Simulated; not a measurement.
# Rb2F6Bi, PBE: a self-consistent calculation at fixed positions

Program: an electronic-structure code (development build), plane waves with its own PAW datasets. The cell is a known structure type with other elements put in, then strained and with its atoms displaced. It was generated, and needn't be a real material.

## Input

Lengths are in Å, energies in eV and positions fractional. Keys for the starting density, mixing and convergence are left out.

```yaml
crystal:
  lattice:
    - [6.018231, -0.021115, 0.004401]
    - [-3.027402, 5.190159, -0.012674]
    - [0.003622, -0.009954, 4.95184]
  atoms:
    - { symbol: Rb, position: [0.331571, 0.662321, 0.695573] }
    - { symbol: Rb, position: [0.663794, 0.331662, 0.30498] }
    - { symbol: F, position: [0.142619, 0.858416, 0.214138] }
    - { symbol: F, position: [0.150305, 0.288607, 0.212281] }
    - { symbol: F, position: [0.712873, 0.856444, 0.211662] }
    - { symbol: F, position: [0.851123, 0.14363, 0.78695] }
    - { symbol: F, position: [0.283273, 0.146008, 0.786449] }
    - { symbol: F, position: [0.85535, 0.71016, 0.782953] }
    - { symbol: Bi, position: [0.011947, 0.01188, 0.993648] }
kpoints:
  mp_grid: { grid: [4, 4, 4], shift: [0.0, 0.5, 0.0] }
magnetization:
  spin_polarized: false
scf:
  occupations: { method: fermi_dirac, width: 0.0145 }
  lower_state_search: "off"
hamiltonian:
  pseudopotentials: { kind: paw }
  xc: pbe
basis:
  ecutwfc: 420
```

## Result

- Free energy: -23778.7794 eV per cell, -2642.0866 eV per atom (its zero depends on the PAW datasets)
- Energy extrapolated to zero smearing: -23778.7782 eV per cell
- Valence electrons: 75
- k-points at the start of the run: 32
- Spin: not polarised

Electrons near each atom are the smooth valence density's integral over a sphere (radii in Å: Rb 1.40, F 0.96, Bi 1.40). The spheres may overlap, only waves up to 11 Å⁻¹ are summed, and the values aren't ionic charges.

| Atom | Electrons |
|---|---|
| Rb 1 | 7.46 |
| Rb 2 | 7.46 |
| F 3 | 6.84 |
| F 4 | 6.88 |
| F 5 | 6.81 |
| F 6 | 6.84 |
| F 7 | 6.93 |
| F 8 | 6.82 |
| Bi 9 | 15.26 |

Long-wave Fourier components of the smooth valence density, as its integral over the cell times exp(-iG·r), in electrons:

| h k l | d, Å | Re | Im |
|---|---|---|---|
| 1 -1 0 | 5.220 | 18.4 | -0.06 |
| 1 0 0 | 5.188 | 17.7 | -0.90 |
| 0 1 0 | 5.179 | 17.7 | -1.04 |
| 0 0 1 | 4.952 | 15.6 | 0.48 |
| 1 -1 1 | 3.598 | 12.0 | 0.33 |
| 1 -1 -1 | 3.587 | 15.1 | 0.11 |
| 0 1 -1 | 3.587 | 14.8 | -0.79 |
| 1 0 -1 | 3.583 | 12.3 | -1.35 |
| 1 0 1 | 3.581 | 14.4 | -0.06 |
| 0 1 1 | 3.572 | 12.3 | -0.80 |
| 2 -1 0 | 3.009 | 7.28 | -1.71 |
| 1 -2 0 | 3.004 | 7.18 | 0.61 |
| 1 1 0 | 2.986 | 6.90 | -0.62 |
| 2 -2 0 | 2.610 | -9.86 | -0.42 |

This state isn't known to be the ground state.
